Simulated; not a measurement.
# ScCo3B2, LDA: a self-consistent calculation at fixed positions

Program: an electronic-structure code (development build), plane waves with its own PAW datasets. The cell is disordered. It was generated, and needn't be a real material.

## Input

Lengths are in Å, energies in eV and positions fractional. Keys for the starting density, mixing and convergence are left out.

```yaml
crystal:
  lattice:
    - [3.943339, -0.147515, 0.179103]
    - [-0.962219, 4.491772, 0.571609]
    - [-0.006463, 0.49013, 4.002263]
  atoms:
    - { symbol: Sc, position: [0.157993, 0.462506, 0.759692] }
    - { symbol: Co, position: [0.830678, 0.996306, 0.555117] }
    - { symbol: Co, position: [0.404589, 0.243712, 0.327996] }
    - { symbol: Co, position: [0.459515, 0.891094, 0.052389] }
    - { symbol: B, position: [0.694626, 0.590476, 0.936422] }
    - { symbol: B, position: [0.789141, 0.62217, 0.357805] }
kpoints:
  mp_grid: { grid: [5, 4, 5], shift: [0.5, 0.0, 0.0] }
magnetization:
  spin_polarized: false
scf:
  occupations: { method: fermi_dirac }
  lower_state_search: "off"
hamiltonian:
  pseudopotentials: { kind: paw }
  xc: lda
basis:
  ecutwfc: 420
```

## Result

- Free energy: -17574.9551 eV per cell, -2929.1592 eV per atom (its zero depends on the PAW datasets)
- Energy extrapolated to zero smearing: -17574.8326 eV per cell
- Valence electrons: 68
- k-points at the start of the run: 51
- Spin: not polarised

Electrons near each atom are the smooth valence density's integral over a sphere (radii in Å: Sc 1.40, Co 1.39, B 1.15). The spheres may overlap, only waves up to 11 Å⁻¹ are summed, and the values aren't ionic charges.

| Atom | Electrons |
|---|---|
| Sc 1 | 10.04 |
| Co 2 | 17.07 |
| Co 3 | 17.18 |
| Co 4 | 16.94 |
| B 5 | 3.17 |
| B 6 | 2.87 |

Long-wave Fourier components of the smooth valence density, as its integral over the cell times exp(-iG·r), in electrons:

| h k l | d, Å | Re | Im |
|---|---|---|---|
| 0 1 0 | 4.344 | 15.2 | -4.36 |
| 0 0 1 | 3.893 | -5.50 | -5.22 |
| 1 0 0 | 3.817 | -14.3 | -2.01 |
| 0 1 1 | 3.361 | -11.0 | 8.29 |
| 1 -1 0 | 3.317 | 1.46 | 9.91 |
| 1 0 1 | 2.876 | -17.8 | 8.08 |
| 1 -1 -1 | 2.672 | -1.81 | 2.18 |
| 1 0 -1 | 2.596 | -6.65 | -25.9 |
| 0 1 -1 | 2.587 | 3.03 | 16.7 |
| 1 1 0 | 2.561 | -13.4 | 12.5 |
| 1 -1 1 | 2.400 | -32.3 | -1.71 |
| 1 1 1 | 2.396 | -9.67 | -15.6 |
| 0 2 0 | 2.172 | 6.35 | 10.7 |
| 0 2 1 | 2.147 | -2.26 | 24.9 |

This state isn't known to be the ground state.
